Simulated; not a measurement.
# Pt4Co4F24, PBE: a self-consistent calculation at fixed positions

Program: an electronic-structure code (development build), plane waves with its own PAW datasets. The cell is disordered. It was generated, and needn't be a real material.

## Input

Lengths are in Å, energies in eV and positions fractional. Keys for the starting density, mixing and convergence are left out.

```yaml
crystal:
  lattice:
    - [6.873539, 1.191036, -0.053319]
    - [-0.00812, 8.113127, 0.081551]
    - [0.757579, -0.241621, 7.524488]
  atoms:
    - { symbol: Pt, position: [0.291909, 0.256624, 0.860736] }
    - { symbol: Pt, position: [0.362181, 0.801313, 0.84388] }
    - { symbol: Pt, position: [0.207775, 0.542086, 0.576394] }
    - { symbol: Pt, position: [0.247871, 0.130909, 0.463515] }
    - { symbol: Co, position: [0.901446, 0.988535, 0.519496] }
    - { symbol: Co, position: [0.796933, 0.70576, 0.707839] }
    - { symbol: Co, position: [0.49855, 0.60814, 0.264351] }
    - { symbol: Co, position: [0.642888, 0.399936, 0.611566] }
    - { symbol: F, position: [0.413897, 0.823493, 0.505097] }
    - { symbol: F, position: [0.801659, 0.854833, 0.039239] }
    - { symbol: F, position: [0.956564, 0.487408, 0.984352] }
    - { symbol: F, position: [0.172546, 0.380169, 0.197786] }
    - { symbol: F, position: [0.937364, 0.338769, 0.777965] }
    - { symbol: F, position: [0.450557, 0.337904, 0.363045] }
    - { symbol: F, position: [0.511585, 0.253259, 0.119799] }
    - { symbol: F, position: [0.838363, 0.653433, 0.180569] }
    - { symbol: F, position: [0.784927, 0.091956, 0.118223] }
    - { symbol: F, position: [0.709297, 0.88338, 0.294477] }
    - { symbol: F, position: [0.863279, 0.548536, 0.411961] }
    - { symbol: F, position: [0.101777, 0.037746, 0.996428] }
    - { symbol: F, position: [0.685642, 0.608556, 0.984942] }
    - { symbol: F, position: [0.191746, 0.800001, 0.373361] }
    - { symbol: F, position: [0.040579, 0.702989, 0.93676] }
    - { symbol: F, position: [0.513217, 0.884467, 0.124954] }
    - { symbol: F, position: [0.596835, 0.140522, 0.460061] }
    - { symbol: F, position: [0.746982, 0.27334, 0.303845] }
    - { symbol: F, position: [0.949207, 0.934192, 0.836067] }
    - { symbol: F, position: [0.113303, 0.630614, 0.219617] }
    - { symbol: F, position: [0.299523, 0.542238, 0.016814] }
    - { symbol: F, position: [0.56538, 0.414916, 0.941266] }
    - { symbol: F, position: [0.001, 0.881071, 0.204041] }
    - { symbol: F, position: [0.564768, 0.961229, 0.628237] }
kpoints:
  mp_grid: { grid: [3, 3, 3], shift: [0.5, 0.5, 0.5] }
magnetization:
  spin_polarized: false
scf:
  occupations: { method: fermi_dirac }
  lower_state_search: "off"
hamiltonian:
  pseudopotentials: { kind: paw }
  xc: pbe
basis:
  ecutwfc: 420
```

## Result

- Free energy: -89908.9204 eV per cell, -2809.6538 eV per atom (its zero depends on the PAW datasets)
- Energy extrapolated to zero smearing: -89907.5890 eV per cell
- Valence electrons: 308
- k-points at the start of the run: 14
- Spin: not polarised

Electrons near each atom are the smooth valence density's integral over a sphere (radii in Å: Pt 1.40, Co 1.39, F 0.96). The spheres may overlap, only waves up to 11 Å⁻¹ are summed, and the values aren't ionic charges.

| Atom | Electrons |
|---|---|
| Pt 1 | 16.19 |
| Pt 2 | 16.23 |
| Pt 3 | 16.36 |
| Pt 4 | 16.28 |
| Co 5 | 15.64 |
| Co 6 | 15.65 |
| Co 7 | 15.52 |
| Co 8 | 15.61 |
| F 9 | 6.52 |
| F 10 | 6.41 |
| F 11 | 6.42 |
| F 12 | 6.45 |
| F 13 | 6.49 |
| F 14 | 6.53 |
| F 15 | 6.43 |
| F 16 | 6.43 |
| F 17 | 6.36 |
| F 18 | 6.46 |
| F 19 | 6.50 |
| F 20 | 6.45 |
| F 21 | 6.51 |
| F 22 | 6.50 |
| F 23 | 6.48 |
| F 24 | 6.48 |
| F 25 | 6.52 |
| F 26 | 6.46 |
| F 27 | 6.49 |
| F 28 | 6.43 |
| F 29 | 6.49 |
| F 30 | 6.47 |
| F 31 | 6.44 |
| F 32 | 6.52 |

Long-wave Fourier components of the smooth valence density, as the integral over the cell of the density times exp(-iG·r), in electrons:

| h k l | d, Å | Re | Im |
|---|---|---|---|
| 0 1 0 | 7.990 | -14.8 | 25.1 |
| 0 0 1 | 7.533 | -7.88 | -4.06 |
| 1 0 0 | 6.847 | -8.34 | 2.41 |
| 1 1 0 | 5.707 | 0.56 | 22.0 |
| 0 1 -1 | 5.586 | -13.4 | 14.9 |
| 0 1 1 | 5.382 | -9.66 | 11.9 |
| 1 0 1 | 5.312 | 13.2 | 4.24 |
| 1 0 -1 | 4.853 | 3.08 | -10.5 |
| 1 -1 0 | 4.806 | 26.9 | -10.4 |
| 1 1 1 | 4.660 | 6.23 | -15.0 |
| 1 1 -1 | 4.446 | -24.8 | 10.2 |
| 1 -1 1 | 4.220 | 17.8 | 2.82 |
| 0 2 0 | 3.995 | -0.20 | 6.50 |
| 1 -1 -1 | 3.902 | 0.56 | 1.80 |

This state isn't known to be the ground state. Spin polarisation was switched off, and a magnetic state may lie much lower.
